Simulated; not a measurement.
# CaSiC2O6, PBE: a self-consistent calculation at fixed positions

Program: an electronic-structure code (development build), plane waves with its own PAW datasets. The cell is a known structure type with other elements put in, at an estimated volume. It was generated, and needn't be a real material.

## Input

Lengths are in Å, energies in eV and positions fractional. Keys for the starting density, mixing and convergence are left out.

```yaml
crystal:
  lattice:
    - [2.380251, 4.122713, 0.0]
    - [-2.380251, 4.122713, 0.0]
    - [0.0, -2.748475, 5.312186]
  atoms:
    - { symbol: Ca, position: [0.0, 0.0, 0.0] }
    - { symbol: Si, position: [0.5, 0.5, 0.5] }
    - { symbol: C, position: [0.2435, 0.2435, 0.7305] }
    - { symbol: C, position: [0.7565, 0.7565, 0.2695] }
    - { symbol: O, position: [0.4814, 0.9719, 0.732] }
    - { symbol: O, position: [0.2787, 0.4814, 0.732] }
    - { symbol: O, position: [0.9719, 0.2787, 0.732] }
    - { symbol: O, position: [0.5186, 0.0281, 0.268] }
    - { symbol: O, position: [0.7213, 0.5186, 0.268] }
    - { symbol: O, position: [0.0281, 0.7213, 0.268] }
kpoints:
  mp_grid: { grid: [5, 5, 4], shift: [0.5, 0.5, 0.5] }
magnetization:
  spin_polarized: false
scf:
  occupations: { method: fermi_dirac }
  lower_state_search: "off"
hamiltonian:
  pseudopotentials: { kind: paw }
  xc: pbe
basis:
  ecutwfc: 420
```

## Result

- Free energy: -6358.4285 eV per cell, -635.8428 eV per atom (its zero depends on the PAW datasets)
- Energy extrapolated to zero smearing: -6358.4284 eV per cell
- Valence electrons: 58
- k-points at the start of the run: 50
- Spin: not polarised

Electrons near each atom are the smooth valence density's integral over a sphere (radii in Å: Ca 1.40, Si 1.40, C 1.06, O 0.95). The spheres may overlap, only waves up to 11 Å⁻¹ are summed, and the values aren't ionic charges.

| Atom | Electrons |
|---|---|
| Ca 1 | 8.51 |
| Si 2 | 3.43 |
| C 3 | 6.85 |
| C 4 | 6.85 |
| O 5 | 6.11 |
| O 6 | 6.11 |
| O 7 | 6.11 |
| O 8 | 6.11 |
| O 9 | 6.11 |
| O 10 | 6.11 |

Long-wave Fourier components of the smooth valence density, as its integral over the cell times exp(-iG·r), in electrons:

| h k l | d, Å | Re | Im |
|---|---|---|---|
| 0 0 1 | 5.312 | 0.84 | 0.00 |
| 0 1 0 | 3.991 | 3.32 | 0.00 |
| 1 0 0 | 3.991 | 3.32 | 0.00 |
| 1 1 -1 | 3.991 | 3.32 | 0.00 |
| 0 1 -1 | 3.662 | -5.68 | 0.00 |
| 1 0 -1 | 3.662 | -5.68 | 0.00 |
| 1 1 0 | 3.662 | -5.68 | 0.00 |
| 0 1 1 | 2.865 | 18.3 | 0.00 |
| 1 0 1 | 2.865 | 18.3 | 0.00 |
| 1 1 -2 | 2.865 | 18.3 | 0.00 |
| 0 0 2 | 2.656 | -21.9 | 0.00 |
| 0 1 -2 | 2.522 | 7.90 | 0.00 |
| 1 0 -2 | 2.522 | 7.90 | 0.00 |
| 1 1 1 | 2.522 | 7.90 | 0.00 |

This state isn't known to be the ground state.
